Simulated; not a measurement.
# Se4HHf, r2SCAN: a self-consistent calculation at fixed positions

Program: an electronic-structure code (development build), plane waves with its own PAW datasets. The cell is a known structure type with other elements put in, at an estimated volume. It was generated, and needn't be a real material.

## Input

Lengths are in Å, energies in eV and positions fractional. Keys for the starting density, mixing and convergence are left out.

```yaml
crystal:
  lattice:
    - [6.078649, 0.0, 0.0]
    - [0.0, 3.656158, 0.0]
    - [0.0, 0.0, 6.178299]
  atoms:
    - { symbol: Se, position: [0.25, 0.0, 0.33] }
    - { symbol: Se, position: [0.75, 0.0, 0.67] }
    - { symbol: H, position: [0.0, 0.0, 0.0] }
    - { symbol: Se, position: [0.25, 0.5, 0.83] }
    - { symbol: Se, position: [0.75, 0.5, 0.17] }
    - { symbol: Hf, position: [0.0, 0.5, 0.5] }
kpoints:
  mp_grid: { grid: [3, 5, 3], shift: [0.5, 0.0, 0.5] }
magnetization:
  spin_polarized: false
scf:
  occupations: { method: gaussian, width: 0.0158 }
  lower_state_search: "off"
hamiltonian:
  pseudopotentials: { kind: paw }
  xc: r2scan
basis:
  ecutwfc: 500
```

## Result

- Free energy: -37661.2531 eV per cell, -6276.8755 eV per atom (its zero depends on the PAW datasets)
- Energy extrapolated to zero smearing: -37661.2523 eV per cell
- Valence electrons: 91
- k-points at the start of the run: 15
- Spin: not polarised

Electrons near each atom are the smooth valence density's integral over a sphere (radii in Å: Se 1.40, H 0.66, Hf 1.40). The spheres may overlap, only waves up to 11 Å⁻¹ are summed, and the values aren't ionic charges.

| Atom | Electrons |
|---|---|
| Se 1 | 14.98 |
| Se 2 | 14.98 |
| H 3 | 0.39 |
| Se 4 | 14.80 |
| Se 5 | 14.80 |
| Hf 6 | 24.15 |

Long-wave Fourier components of the smooth valence density, as its integral over the cell times exp(-iG·r), in electrons:

| h k l | d, Å | Re | Im |
|---|---|---|---|
| 0 0 1 | 6.178 | -22.3 | 0.00 |
| 1 0 0 | 6.079 | 23.9 | 0.00 |
| 1 0 1 | 4.333 | -20.2 | 0.00 |
| 1 0 -1 | 4.333 | -20.2 | 0.00 |
| 0 1 0 | 3.656 | -18.7 | 0.00 |
| 0 1 1 | 3.147 | -3.08 | 0.00 |
| 0 1 -1 | 3.147 | -3.08 | 0.00 |
| 1 1 0 | 3.133 | -17.2 | 0.00 |
| 1 -1 0 | 3.133 | -17.2 | 0.00 |
| 0 0 2 | 3.089 | -5.48 | 0.00 |
| 2 0 0 | 3.039 | -25.7 | 0.00 |
| 1 1 1 | 2.794 | -19.3 | 0.00 |
| 1 1 -1 | 2.794 | 53.2 | 0.00 |
| 1 -1 1 | 2.794 | -19.3 | 0.00 |

This state isn't known to be the ground state.
